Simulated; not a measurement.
# Cd4As3Cs, PBE: a self-consistent calculation at fixed positions

Program: an electronic-structure code (development build), plane waves with its own PAW datasets. The cell is a known structure type with other elements put in, then strained and with its atoms displaced. It was generated, and needn't be a real material.

## Input

Lengths are in Å, energies in eV and positions fractional. Keys for the starting density, mixing and convergence are left out.

```yaml
crystal:
  lattice:
    - [2.208642, 3.824862, 0.000206]
    - [-2.208553, 3.824811, -0.000424]
    - [0.001657, -2.550228, 11.825133]
  atoms:
    - { symbol: Cd, position: [0.100095, 0.057298, 0.270161] }
    - { symbol: Cd, position: [0.914699, 0.90335, 0.7345] }
    - { symbol: Cd, position: [0.306373, 0.308607, 0.906558] }
    - { symbol: Cd, position: [0.703704, 0.703778, 0.097293] }
    - { symbol: As, position: [0.238794, 0.237383, 0.674151] }
    - { symbol: As, position: [0.772834, 0.77451, 0.313617] }
    - { symbol: As, position: [0.010462, 0.009156, 0.001233] }
    - { symbol: Cs, position: [0.50325, 0.489613, 0.503311] }
kpoints:
  mp_grid: { grid: [5, 5, 2], shift: [0.5, 0.5, 0.0] }
magnetization:
  spin_polarized: false
scf:
  occupations: { method: fermi_dirac }
  lower_state_search: "off"
hamiltonian:
  pseudopotentials: { kind: paw }
  xc: pbe
basis:
  ecutwfc: 420
```

## Result

- Free energy: -53258.0646 eV per cell, -6657.2581 eV per atom (its zero depends on the PAW datasets)
- Energy extrapolated to zero smearing: -53258.0601 eV per cell
- Valence electrons: 134
- k-points at the start of the run: 26
- Spin: not polarised

Electrons near each atom are the smooth valence density's integral over a sphere (radii in Å: Cd 1.40, As 1.40, Cs 1.40). The spheres may overlap, only waves up to 11 Å⁻¹ are summed, and the values aren't ionic charges.

| Atom | Electrons |
|---|---|
| Cd 1 | 18.85 |
| Cd 2 | 18.81 |
| Cd 3 | 18.70 |
| Cd 4 | 18.76 |
| As 5 | 14.16 |
| As 6 | 14.24 |
| As 7 | 14.08 |
| Cs 8 | 6.76 |

Long-wave Fourier components of the smooth valence density, as its integral over the cell times exp(-iG·r), in electrons:

| h k l | d, Å | Re | Im |
|---|---|---|---|
| 0 0 1 | 11.825 | 21.6 | -0.73 |
| 0 0 2 | 5.912 | -19.0 | -1.11 |
| 0 0 3 | 3.942 | 33.1 | 2.42 |
| 1 0 0 | 3.803 | 25.5 | -1.64 |
| 0 1 0 | 3.803 | 26.9 | 2.67 |
| 1 1 -1 | 3.803 | 27.3 | 0.66 |
| 0 1 -1 | 3.740 | -19.4 | 3.62 |
| 1 0 -1 | 3.739 | -16.4 | 0.99 |
| 1 1 0 | 3.739 | -16.1 | 3.28 |
| 1 0 1 | 3.513 | 23.2 | -0.14 |
| 1 1 -2 | 3.512 | 21.0 | -5.97 |
| 0 1 1 | 3.512 | 25.3 | -2.72 |
| 0 1 -2 | 3.367 | -34.4 | -6.36 |
| 1 0 -2 | 3.367 | -33.7 | -1.65 |

This state isn't known to be the ground state.
